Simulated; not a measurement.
# Tl3Pt3, PBE with spin-orbit coupling: a self-consistent calculation at fixed positions

Program: an electronic-structure code (development build), plane waves with its own PAW datasets. The cell matches entry 1523143 of the Crystallography Open Database, at 1.023 times its volume per atom.

## Input

Lengths are in Å, energies in eV and positions fractional. Keys for the starting density, mixing and convergence are left out.

```yaml
crystal:
  lattice:
    - [2.823664, 4.890727, 0.0]
    - [-2.823664, 4.890727, 0.0]
    - [0.0, 0.0, 4.674033]
  atoms:
    - { symbol: Tl, position: [0.5, 0.5, 0.0] }
    - { symbol: Tl, position: [0.5, 0.0, 0.0] }
    - { symbol: Tl, position: [0.0, 0.5, 0.0] }
    - { symbol: Pt, position: [0.0, 0.0, 0.0] }
    - { symbol: Pt, position: [0.3333, 0.3334, 0.5] }
    - { symbol: Pt, position: [0.6666, 0.6667, 0.5] }
kpoints:
  mp_grid: { grid: [4, 4, 4], shift: [0.0, 0.0, 0.0] }
magnetization:
  noncollinear: true
  spin_orbit: true
scf:
  occupations: { method: fermi_dirac }
hamiltonian:
  pseudopotentials: { kind: paw_fr }
  xc: pbe
basis:
  ecutwfc: 420
```

## Result

- Free energy: -72108.3542 eV per cell, -12018.0590 eV per atom (its zero depends on the PAW datasets)
- Energy extrapolated to zero smearing: -72108.2914 eV per cell
- Valence electrons: 93
- k-points at the start of the run: 21
- Spin: spinor wavefunctions, with every site's spin moment under 0.01 μB

Electrons near each atom are the smooth valence density's integral over a sphere (radii in Å: Tl 1.40, Pt 1.40). The spheres may overlap, only waves up to 11 Å⁻¹ are summed, and the values aren't ionic charges.

| Atom | Electrons |
|---|---|
| Tl 1 | 11.57 |
| Tl 2 | 11.57 |
| Tl 3 | 11.57 |
| Pt 4 | 16.87 |
| Pt 5 | 16.83 |
| Pt 6 | 16.83 |

Long-wave Fourier components of the smooth valence density, as its integral over the cell times exp(-iG·r), in electrons:

| h k l | d, Å | Re | Im |
|---|---|---|---|
| 0 1 0 | 4.891 | -9.85 | 0.00 |
| 1 0 0 | 4.891 | -9.85 | 0.00 |
| 1 1 0 | 4.891 | -9.84 | 0.00 |
| 0 0 1 | 4.674 | 14.5 | 0.00 |
| 0 1 1 | 3.379 | 16.2 | 0.00 |
| 0 1 -1 | 3.379 | 16.2 | 0.00 |
| 1 0 1 | 3.379 | 16.2 | 0.00 |
| 1 0 -1 | 3.379 | 16.2 | 0.00 |
| 1 1 1 | 3.379 | 16.2 | 0.00 |
| 1 1 -1 | 3.379 | 16.2 | 0.00 |
| 1 -1 0 | 2.824 | 24.3 | 0.01 |
| 1 2 0 | 2.824 | 24.3 | -0.01 |
| 2 1 0 | 2.824 | 24.3 | 0.01 |
| 0 2 0 | 2.445 | 16.0 | 0.01 |

This state isn't known to be the ground state.
